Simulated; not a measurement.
# Mg2P2O8, a composed functional: a self-consistent calculation at fixed positions

Program: an electronic-structure code (development build), plane waves with its own PAW datasets. The cell is a known structure type with other elements put in, at an estimated volume. It was generated, and needn't be a real material.

## Input

Lengths are in Å, energies in eV and positions fractional. Keys for the starting density, mixing and convergence are left out.

```yaml
crystal:
  lattice:
    - [4.777766, 0.0, 0.0]
    - [0.0, 5.783591, 0.0]
    - [-0.081543, 0.0, 5.023473]
  atoms:
    - { symbol: Mg, position: [0.5, 0.675, 0.25] }
    - { symbol: Mg, position: [0.5, 0.325, 0.75] }
    - { symbol: P, position: [0.0, 0.1818, 0.25] }
    - { symbol: P, position: [0.0, 0.8182, 0.75] }
    - { symbol: O, position: [0.22, 0.106, 0.935] }
    - { symbol: O, position: [0.78, 0.106, 0.565] }
    - { symbol: O, position: [0.78, 0.894, 0.065] }
    - { symbol: O, position: [0.22, 0.894, 0.435] }
    - { symbol: O, position: [0.255, 0.377, 0.401] }
    - { symbol: O, position: [0.745, 0.377, 0.099] }
    - { symbol: O, position: [0.745, 0.623, 0.599] }
    - { symbol: O, position: [0.255, 0.623, 0.901] }
kpoints:
  mp_grid: { grid: [4, 3, 4], shift: [0.0, 0.0, 0.0] }
magnetization:
  spin_polarized: false
scf:
  occupations: { method: fermi_dirac, width: 0.0582 }
  lower_state_search: "off"
hamiltonian:
  pseudopotentials: { kind: paw }
  xc: { exchange: { rpw86: 0.23, pbe: 0.77 }, correlation: pbesol }
total_charge: 1
basis:
  ecutwfc: 420
```

## Result

- Free energy: -9939.8063 eV per cell, -828.3172 eV per atom (its zero depends on the PAW datasets)
- Energy extrapolated to zero smearing: -9939.7271 eV per cell
- Valence electrons: 77
- k-points at the start of the run: 20
- Spin: not polarised

Electrons near each atom are the smooth valence density's integral over a sphere (radii in Å: Mg 1.40, P 1.39, O 0.95). The spheres may overlap, only waves up to 11 Å⁻¹ are summed, and the values aren't ionic charges.

| Atom | Electrons |
|---|---|
| Mg 1 | 9.28 |
| Mg 2 | 9.28 |
| P 3 | 5.11 |
| P 4 | 5.11 |
| O 5 | 5.47 |
| O 6 | 5.47 |
| O 7 | 5.47 |
| O 8 | 5.47 |
| O 9 | 5.53 |
| O 10 | 5.53 |
| O 11 | 5.53 |
| O 12 | 5.53 |

Long-wave Fourier components of the smooth valence density, as its integral over the cell times exp(-iG·r), in electrons:

| h k l | d, Å | Re | Im |
|---|---|---|---|
| 0 1 0 | 5.784 | -3.57 | 0.00 |
| 1 0 0 | 4.777 | -7.40 | 0.00 |
| 0 1 1 | 3.793 | 6.57 | 0.00 |
| 0 1 -1 | 3.793 | -6.57 | 0.00 |
| 1 1 0 | 3.683 | 11.9 | 0.00 |
| 1 -1 0 | 3.683 | 11.9 | 0.00 |
| 1 1 -1 | 2.988 | 14.3 | 0.00 |
| 1 -1 -1 | 2.988 | -14.3 | 0.00 |
| 1 1 1 | 2.953 | -13.6 | 0.00 |
| 1 -1 1 | 2.953 | 13.6 | 0.00 |
| 0 2 0 | 2.892 | -5.52 | 0.00 |
| 0 0 2 | 2.512 | 0.54 | 0.00 |
| 0 2 1 | 2.506 | 2.86 | 0.00 |
| 0 2 -1 | 2.506 | -2.86 | 0.00 |

This state isn't known to be the ground state.
